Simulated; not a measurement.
# Sn2Ir2, PBE: a self-consistent calculation at fixed positions

Program: an electronic-structure code (development build), plane waves with its own PAW datasets. The cell matches entry 1522618 of the Crystallography Open Database, at 1.002 times its volume per atom.

## Input

Lengths are in Å, energies in eV and positions fractional. Keys for the starting density, mixing and convergence are left out.

```yaml
crystal:
  lattice:
    - [3.98337217, 0.0, 0.0]
    - [-1.99168609, 3.44970038, 0.0]
    - [0.0, 0.0, 5.56070748]
  atoms:
    - { symbol: Sn, position: [0.3333, 0.6667, 0.25] }
    - { symbol: Sn, position: [0.6666, 0.3333, 0.75] }
    - { symbol: Ir, position: [0.0, 0.0, 0.0] }
    - { symbol: Ir, position: [0.0, 0.0, 0.5] }
kpoints:
  mp_grid: { grid: [5, 5, 3], shift: [0.0, 0.0, 0.0] }
magnetization:
  spin_polarized: false
scf:
  occupations: { method: fermi_dirac, width: 0.0593 }
hamiltonian:
  pseudopotentials: { kind: paw }
  xc: pbe
basis:
  ecutwfc: 420
```

## Result

- Free energy: -35919.6873 eV per cell, -8979.9218 eV per atom (its zero depends on the PAW datasets)
- Energy extrapolated to zero smearing: -35919.6674 eV per cell
- Valence electrons: 62
- k-points at the start of the run: 18
- Spin: not polarised

Electrons near each atom are the smooth valence density's integral over a sphere (radii in Å: Sn 1.40, Ir 1.40). The spheres may overlap, only waves up to 11 Å⁻¹ are summed, and the values aren't ionic charges.

| Atom | Electrons |
|---|---|
| Sn 1 | 12.47 |
| Sn 2 | 12.47 |
| Ir 3 | 16.17 |
| Ir 4 | 16.17 |

Long-wave Fourier components of the smooth valence density, as its integral over the cell times exp(-iG·r), in electrons:

| h k l | d, Å | Re | Im |
|---|---|---|---|
| 1 0 0 | 3.450 | 13.5 | 0.00 |
| 1 -1 0 | 3.450 | 13.5 | 0.00 |
| 0 1 0 | 3.450 | 13.5 | 0.00 |
| 1 0 1 | 2.931 | -13.8 | 0.00 |
| 1 0 -1 | 2.931 | 13.8 | 0.00 |
| 1 -1 1 | 2.931 | 13.8 | 0.00 |
| 1 -1 -1 | 2.931 | -13.8 | 0.00 |
| 0 1 1 | 2.931 | 13.8 | 0.00 |
| 0 1 -1 | 2.931 | -13.8 | 0.00 |
| 0 0 2 | 2.780 | 3.23 | 0.00 |
| 1 0 2 | 2.165 | 18.8 | 0.00 |
| 1 0 -2 | 2.165 | 18.8 | 0.00 |
| 1 -1 2 | 2.165 | 18.8 | 0.00 |
| 1 -1 -2 | 2.165 | 18.8 | 0.00 |

This state isn't known to be the ground state.
